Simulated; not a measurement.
# Hg2O6C2H2, PBE: a self-consistent calculation at fixed positions

Program: an electronic-structure code (development build), plane waves with its own PAW datasets. The cell is a known structure type with other elements put in, at an estimated volume. It was generated, and needn't be a real material.

## Input

Lengths are in Å, energies in eV and positions fractional. Keys for the starting density, mixing and convergence are left out.

```yaml
crystal:
  lattice:
    - [-0.257373, 5.362241, 0.0]
    - [6.762593, 2.68112, 0.0]
    - [0.891656, 0.000765, -3.550874]
  atoms:
    - { symbol: Hg, position: [0.32784, 0.32442, 0.70458] }
    - { symbol: Hg, position: [0.67216, 0.67558, 0.29542] }
    - { symbol: O, position: [0.80039, 0.37622, 0.9043] }
    - { symbol: O, position: [0.19961, 0.62378, 0.0957] }
    - { symbol: O, position: [0.71836, 0.15088, 0.2702] }
    - { symbol: O, position: [0.28164, 0.84912, 0.7298] }
    - { symbol: O, position: [0.10068, 0.15664, 0.2655] }
    - { symbol: O, position: [0.89932, 0.84336, 0.7345] }
    - { symbol: C, position: [0.8801, 0.232, 0.138] }
    - { symbol: C, position: [0.1199, 0.768, 0.862] }
    - { symbol: H, position: [0.808599, 0.044301, 0.45357] }
    - { symbol: H, position: [0.191401, 0.955699, 0.54643] }
kpoints:
  mp_grid: { grid: [4, 3, 5], shift: [0.5, 0.0, 0.5] }
magnetization:
  spin_polarized: false
scf:
  occupations: { method: fermi_dirac }
  lower_state_search: "off"
hamiltonian:
  pseudopotentials: { kind: paw }
  xc: pbe
basis:
  ecutwfc: 420
```

## Result

- Free energy: -31555.7317 eV per cell, -2629.6443 eV per atom (its zero depends on the PAW datasets)
- Energy extrapolated to zero smearing: -31555.6661 eV per cell
- Valence electrons: 86
- k-points at the start of the run: 30
- Spin: not polarised

Electrons near each atom are the smooth valence density's integral over a sphere (radii in Å: Hg 1.40, O 0.95, C 1.06, H 0.66). The spheres may overlap, only waves up to 11 Å⁻¹ are summed, and the values aren't ionic charges.

| Atom | Electrons |
|---|---|
| Hg 1 | 18.36 |
| Hg 2 | 18.36 |
| O 3 | 6.17 |
| O 4 | 6.17 |
| O 5 | 6.30 |
| O 6 | 6.30 |
| O 7 | 6.18 |
| O 8 | 6.18 |
| C 9 | 7.38 |
| C 10 | 7.38 |
| H 11 | 1.33 |
| H 12 | 1.33 |

Long-wave Fourier components of the smooth valence density, as its integral over the cell times exp(-iG·r), in electrons:

| h k l | d, Å | Re | Im |
|---|---|---|---|
| 0 1 0 | 6.676 | -9.04 | 0.00 |
| 1 0 0 | 5.058 | -0.68 | 0.00 |
| 1 1 0 | 4.898 | -1.95 | 0.00 |
| 0 0 1 | 3.551 | -0.05 | 0.00 |
| 0 1 1 | 3.509 | 4.07 | 0.00 |
| 1 -1 0 | 3.506 | 17.0 | 0.00 |
| 1 2 0 | 3.349 | 17.5 | 0.00 |
| 0 2 0 | 3.338 | -26.1 | 0.00 |
| 1 0 -1 | 3.041 | -15.6 | 0.00 |
| 1 1 1 | 3.005 | -11.3 | 0.00 |
| 0 1 -1 | 2.860 | -10.6 | 0.00 |
| 0 2 1 | 2.795 | -38.3 | 0.00 |
| 1 0 1 | 2.788 | 27.0 | 0.00 |
| 1 -1 -1 | 2.775 | -25.9 | 0.00 |

This state isn't known to be the ground state.
